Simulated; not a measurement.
# CuSmO2, PBE: a self-consistent calculation at fixed positions

Program: an electronic-structure code (development build), plane waves with its own PAW datasets. The cell is disordered. It was generated, and needn't be a real material.

## Input

Lengths are in Å, energies in eV and positions fractional. Keys for the starting density, mixing and convergence are left out.

```yaml
crystal:
  lattice:
    - [3.64902, 0.35123, -0.071388]
    - [-0.98627, 4.953204, 0.273494]
    - [-0.863476, 0.024352, 4.03623]
  atoms:
    - { symbol: Cu, position: [0.094251, 0.071091, 0.183575] }
    - { symbol: Sm, position: [0.905481, 0.598018, 0.736043] }
    - { symbol: O, position: [0.513024, 0.915423, 0.966945] }
    - { symbol: O, position: [0.64602, 0.284045, 0.264139] }
kpoints:
  mp_grid: { grid: [5, 4, 5], shift: [0.5, 0.0, 0.5] }
magnetization:
  spin_polarized: false
scf:
  occupations: { method: fermi_dirac }
  lower_state_search: "off"
hamiltonian:
  pseudopotentials: { kind: paw }
  xc: pbe
basis:
  ecutwfc: 420
```

## Result

- Free energy: -15999.1751 eV per cell, -3999.7938 eV per atom (its zero depends on the PAW datasets)
- Energy extrapolated to zero smearing: -15998.7452 eV per cell
- Valence electrons: 47
- k-points at the start of the run: 51
- Spin: not polarised

Electrons near each atom are the smooth valence density's integral over a sphere (radii in Å: Cu 1.40, Sm 1.40, O 0.95). The spheres may overlap, only waves up to 11 Å⁻¹ are summed, and the values aren't ionic charges.

| Atom | Electrons |
|---|---|
| Cu 1 | 18.30 |
| Sm 2 | 13.55 |
| O 3 | 5.46 |
| O 4 | 5.48 |

Long-wave Fourier components of the smooth valence density, as its integral over the cell times exp(-iG·r), in electrons:

| h k l | d, Å | Re | Im |
|---|---|---|---|
| 0 1 0 | 5.016 | 8.95 | -2.87 |
| 0 0 1 | 4.008 | 10.2 | -8.01 |
| 1 0 0 | 3.559 | 13.2 | 1.34 |
| 0 1 1 | 3.259 | -6.22 | -18.3 |
| 1 -1 0 | 3.021 | 4.70 | -11.2 |
| 0 1 -1 | 3.017 | 25.4 | 17.0 |
| 1 0 -1 | 3.008 | 8.90 | -1.64 |
| 1 1 0 | 2.797 | -0.89 | -12.1 |
| 1 -1 -1 | 2.739 | 0.92 | 16.0 |
| 0 2 0 | 2.508 | 9.02 | -12.1 |
| 1 1 -1 | 2.445 | 8.30 | 10.8 |
| 1 0 1 | 2.412 | -7.09 | -6.02 |
| 0 2 1 | 2.206 | 2.59 | -2.30 |
| 1 -1 1 | 2.180 | 3.76 | -9.73 |

This state isn't known to be the ground state.
